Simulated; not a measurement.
# KB2O6Pd, PBE with spin-orbit coupling: a self-consistent calculation at fixed positions

Program: an electronic-structure code (development build), plane waves with its own PAW datasets. The cell is a known structure type with other elements put in, then strained and with its atoms displaced. It was generated, and needn't be a real material.

## Input

Lengths are in Å, energies in eV and positions fractional. Keys for the starting density, mixing and convergence are left out.

```yaml
crystal:
  lattice:
    - [2.396699, 4.238201, -0.048363]
    - [-2.393211, 4.236187, -0.022537]
    - [-2.421679, 1.368109, 5.14157]
  atoms:
    - { symbol: K, position: [0.514168, 0.005471, 0.495302] }
    - { symbol: B, position: [0.267053, 0.468048, 0.811294] }
    - { symbol: B, position: [0.73118, 0.527878, 0.204829] }
    - { symbol: O, position: [0.529134, 0.232631, 0.74518] }
    - { symbol: O, position: [0.230715, 0.783361, 0.735814] }
    - { symbol: O, position: [0.965948, 0.490779, 0.733027] }
    - { symbol: O, position: [0.458103, 0.768016, 0.267218] }
    - { symbol: O, position: [0.76254, 0.212579, 0.263534] }
    - { symbol: O, position: [0.02081, 0.50485, 0.26507] }
    - { symbol: Pd, position: [0.007113, 0.002885, 0.998327] }
kpoints:
  mp_grid: { grid: [5, 5, 4], shift: [0.5, 0.5, 0.0] }
magnetization:
  noncollinear: true
  spin_orbit: true
scf:
  occupations: { method: fermi_dirac }
hamiltonian:
  pseudopotentials: { kind: paw_fr }
  xc: pbe
basis:
  ecutwfc: 420
```

## Result

- Free energy: -12223.9780 eV per cell, -1222.3978 eV per atom (its zero depends on the PAW datasets)
- Energy extrapolated to zero smearing: -12223.8838 eV per cell
- Valence electrons: 69
- k-points at the start of the run: 51
- Spin: spinor wavefunctions, with every site's spin moment under 0.01 μB

Electrons near each atom are the smooth valence density's integral over a sphere (radii in Å: K 1.40, B 1.15, O 0.95, Pd 1.40). The spheres may overlap, only waves up to 11 Å⁻¹ are summed, and the values aren't ionic charges.

| Atom | Electrons |
|---|---|
| K 1 | 8.52 |
| B 2 | 5.14 |
| B 3 | 5.22 |
| O 4 | 5.73 |
| O 5 | 5.79 |
| O 6 | 5.67 |
| O 7 | 5.71 |
| O 8 | 5.78 |
| O 9 | 5.73 |
| Pd 10 | 17.04 |

Long-wave Fourier components of the smooth valence density, as its integral over the cell times exp(-iG·r), in electrons:

| h k l | d, Å | Re | Im |
|---|---|---|---|
| 0 0 1 | 5.140 | 6.36 | -0.11 |
| 1 1 0 | 4.103 | 8.47 | -0.25 |
| 0 1 1 | 4.025 | 8.18 | -0.57 |
| 1 0 0 | 4.008 | 8.04 | -0.01 |
| 1 0 -1 | 3.696 | 9.71 | -1.49 |
| 1 1 1 | 3.687 | 9.65 | -0.93 |
| 0 1 0 | 3.665 | 9.46 | -0.59 |
| 1 1 -1 | 2.875 | 23.6 | -0.90 |
| 0 1 2 | 2.832 | 23.4 | 0.36 |
| 1 0 1 | 2.806 | 22.3 | -0.67 |
| 0 0 2 | 2.570 | -10.5 | 1.11 |
| 1 0 -2 | 2.501 | 4.76 | 0.50 |
| 0 1 -1 | 2.478 | 4.84 | -0.27 |
| 1 1 2 | 2.474 | 4.10 | 0.10 |

This state isn't known to be the ground state.
